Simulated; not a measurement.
# Lu2I2O2, r2SCAN: a self-consistent calculation at fixed positions

Program: an electronic-structure code (development build), plane waves with its own PAW datasets. The cell is strained, with displaced atoms. It was generated, and needn't be a real material.

## Input

Lengths are in Å, energies in eV and positions fractional. Keys for the starting density, mixing and convergence are left out.

```yaml
crystal:
  lattice:
    - [3.680858, -0.029812, -0.103044]
    - [-0.029812, 3.758034, 0.097525]
    - [-0.2454, 0.232255, 9.068045]
  atoms:
    - { symbol: Lu, position: [0.719252, 0.732359, 0.383451] }
    - { symbol: Lu, position: [0.255001, 0.254768, 0.60954] }
    - { symbol: I, position: [0.249106, 0.269031, 0.172748] }
    - { symbol: I, position: [0.759695, 0.680411, 0.818826] }
    - { symbol: O, position: [0.785126, 0.2373, 0.488224] }
    - { symbol: O, position: [0.222023, 0.743242, 0.481526] }
kpoints:
  mp_grid: { grid: [5, 5, 2], shift: [0.0, 0.0, 0.5] }
magnetization:
  spin_polarized: false
scf:
  occupations: { method: fermi_dirac }
  lower_state_search: "off"
hamiltonian:
  pseudopotentials: { kind: paw }
  xc: r2scan
basis:
  ecutwfc: 500
```

## Result

- Free energy: -45691.7591 eV per cell, -7615.2932 eV per atom (its zero depends on the PAW datasets)
- Energy extrapolated to zero smearing: -45691.7591 eV per cell
- Valence electrons: 96
- k-points at the start of the run: 25
- Spin: not polarised

Electrons near each atom are the smooth valence density's integral over a sphere (radii in Å: Lu 1.40, I 1.40, O 0.95). The spheres may overlap, only waves up to 11 Å⁻¹ are summed, and the values aren't ionic charges.

| Atom | Electrons |
|---|---|
| Lu 1 | 23.42 |
| Lu 2 | 23.20 |
| I 3 | 15.21 |
| I 4 | 15.19 |
| O 5 | 5.92 |
| O 6 | 5.92 |

Long-wave Fourier components of the smooth valence density, as its integral over the cell times exp(-iG·r), in electrons:

| h k l | d, Å | Re | Im |
|---|---|---|---|
| 0 0 1 | 9.049 | -33.4 | -1.58 |
| 0 0 2 | 4.524 | 0.70 | 1.45 |
| 0 1 0 | 3.754 | -9.05 | -1.14 |
| 1 0 0 | 3.676 | -1.52 | -0.41 |
| 0 1 1 | 3.532 | 3.98 | -2.59 |
| 1 0 -1 | 3.473 | -1.80 | -2.19 |
| 0 1 -1 | 3.407 | -5.78 | 1.79 |
| 1 0 1 | 3.343 | 4.86 | 2.59 |
| 0 0 3 | 3.016 | -10.3 | -3.00 |
| 0 1 2 | 2.964 | -45.9 | -5.43 |
| 1 0 -2 | 2.932 | 49.5 | -0.33 |
| 0 1 -2 | 2.819 | 50.7 | 1.69 |
| 1 0 2 | 2.780 | -45.9 | -4.14 |
| 1 -1 0 | 2.645 | 40.4 | -1.19 |

This state isn't known to be the ground state.
